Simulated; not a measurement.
# Lu2N6C3, a composed functional: a self-consistent calculation at fixed positions

Program: an electronic-structure code (development build), plane waves with its own PAW datasets. The cell is strained, with displaced atoms. It was generated, and needn't be a real material.

## Input

Lengths are in Å, energies in eV and positions fractional. Keys for the starting density, mixing and convergence are left out.

```yaml
crystal:
  lattice:
    - [3.239345, 1.832478, 4.977477]
    - [-3.260612, 1.917076, 4.959802]
    - [0.062631, -3.585119, 4.907793]
  atoms:
    - { symbol: Lu, position: [0.168993, 0.174186, 0.158634] }
    - { symbol: Lu, position: [0.819351, 0.835731, 0.843088] }
    - { symbol: "N", position: [0.820983, 0.409012, 0.019919] }
    - { symbol: "N", position: [0.984852, 0.816942, 0.414912] }
    - { symbol: "N", position: [0.409622, 0.017505, 0.801907] }
    - { symbol: "N", position: [0.986976, 0.59513, 0.181818] }
    - { symbol: "N", position: [0.584963, 0.182546, 0.983288] }
    - { symbol: "N", position: [0.177406, 0.989329, 0.602999] }
    - { symbol: C, position: [0.303411, 0.00919, 0.702078] }
    - { symbol: C, position: [0.692282, 0.300515, 0.991995] }
    - { symbol: C, position: [0.99791, 0.715524, 0.289704] }
kpoints:
  mp_grid: { grid: [4, 4, 4], shift: [0.5, 0.5, 0.5] }
magnetization:
  spin_polarized: false
scf:
  occupations: { method: fermi_dirac, width: 0.0201 }
  lower_state_search: "off"
hamiltonian:
  pseudopotentials: { kind: paw }
  xc: { exchange: pbe, correlation: lyp }
basis:
  ecutwfc: 420
```

## Result

- Free energy: -32509.6316 eV per cell, -2955.4211 eV per atom (its zero depends on the PAW datasets)
- Energy extrapolated to zero smearing: -32509.6316 eV per cell
- Valence electrons: 92
- k-points at the start of the run: 32
- Spin: not polarised

Electrons near each atom are the smooth valence density's integral over a sphere (radii in Å: Lu 1.40, N 1.02, C 1.06). The spheres may overlap, only waves up to 11 Å⁻¹ are summed, and the values aren't ionic charges.

| Atom | Electrons |
|---|---|
| Lu 1 | 22.88 |
| Lu 2 | 22.93 |
| N 3 | 5.11 |
| N 4 | 5.54 |
| N 5 | 5.64 |
| N 6 | 5.36 |
| N 7 | 5.40 |
| N 8 | 5.29 |
| C 9 | 5.53 |
| C 10 | 4.80 |
| C 11 | 5.50 |

Long-wave Fourier components of the smooth valence density, as its integral over the cell times exp(-iG·r), in electrons:

| h k l | d, Å | Re | Im |
|---|---|---|---|
| 0 1 0 | 5.291 | 27.5 | -0.79 |
| 1 0 0 | 5.201 | 25.7 | 1.39 |
| 0 0 1 | 5.085 | 29.3 | 0.50 |
| 1 1 1 | 4.947 | -30.5 | 0.09 |
| 1 0 1 | 4.481 | -20.3 | -1.74 |
| 1 1 0 | 4.444 | -24.7 | 0.71 |
| 0 1 1 | 4.395 | -19.8 | 1.36 |
| 1 -1 0 | 3.249 | 24.2 | -19.0 |
| 0 1 -1 | 3.211 | 22.1 | -22.2 |
| 1 0 -1 | 3.139 | 22.1 | 21.5 |
| 1 2 1 | 3.111 | -12.6 | 1.11 |
| 2 1 1 | 3.103 | -11.6 | -1.15 |
| 1 1 2 | 3.037 | -16.4 | 1.02 |
| 1 -1 1 | 2.772 | 6.39 | 0.32 |

This state isn't known to be the ground state.
